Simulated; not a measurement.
# As2Rh2La, r2SCAN: a self-consistent calculation at fixed positions

Program: an electronic-structure code (development build), plane waves with its own PAW datasets. The cell is a crystal's, with a point defect. It was generated, and needn't be a real material.

## Input

Lengths are in Å, energies in eV and positions fractional. Keys for the starting density, mixing and convergence are left out.

```yaml
crystal:
  lattice:
    - [0.015104, 4.211718, 0.009794]
    - [4.229361, 0.015104, -0.001759]
    - [2.125372, 2.095926, -7.521962]
  atoms:
    - { symbol: As, position: [0.030093, 0.003469, 0.019437] }
    - { symbol: As, position: [0.709727, 0.240276, 0.494572] }
    - { symbol: Rh, position: [0.17373, 0.132323, 0.669706] }
    - { symbol: Rh, position: [0.881571, 0.48838, 0.17176] }
    - { symbol: La, position: [0.606706, 0.558246, 0.843779] }
kpoints:
  mp_grid: { grid: [5, 5, 3], shift: [0.0, 0.0, 0.5] }
magnetization:
  spin_polarized: false
scf:
  occupations: { method: methfessel_paxton, width: 0.123 }
  lower_state_search: "off"
hamiltonian:
  pseudopotentials: { kind: paw }
  xc: r2scan
basis:
  ecutwfc: 500
```

## Result

- Free energy: -28826.1303 eV per cell, -5765.2261 eV per atom (its zero depends on the PAW datasets)
- Energy extrapolated to zero smearing: -28826.1297 eV per cell
- Valence electrons: 75
- k-points at the start of the run: 38
- Spin: not polarised

Electrons near each atom are the smooth valence density's integral over a sphere (radii in Å: As 1.40, Rh 1.40, La 1.40). The spheres may overlap, only waves up to 11 Å⁻¹ are summed, and the values aren't ionic charges.

| Atom | Electrons |
|---|---|
| As 1 | 14.34 |
| As 2 | 14.14 |
| Rh 3 | 16.26 |
| Rh 4 | 16.32 |
| La 5 | 8.14 |

Long-wave Fourier components of the smooth valence density, as its integral over the cell times exp(-iG·r), in electrons:

| h k l | d, Å | Re | Im |
|---|---|---|---|
| 0 0 1 | 7.526 | 4.74 | 5.21 |
| 0 1 1 | 4.072 | 2.95 | 30.1 |
| 0 1 0 | 4.071 | 2.74 | -20.5 |
| 1 0 0 | 4.061 | 19.6 | 10.0 |
| 1 0 1 | 4.051 | 28.4 | -10.1 |
| 0 0 2 | 3.763 | 6.71 | -18.0 |
| 0 1 2 | 3.235 | 5.95 | -9.64 |
| 1 0 -1 | 3.233 | -0.97 | 4.79 |
| 0 1 -1 | 3.232 | -6.64 | 2.80 |
| 1 0 2 | 3.218 | -4.44 | -8.83 |
| 1 1 1 | 2.995 | 4.19 | -2.53 |
| 1 -1 0 | 2.974 | 5.67 | -14.1 |
| 1 1 0 | 2.785 | 9.74 | -18.7 |
| 1 1 2 | 2.780 | 11.1 | 19.8 |

This state isn't known to be the ground state.
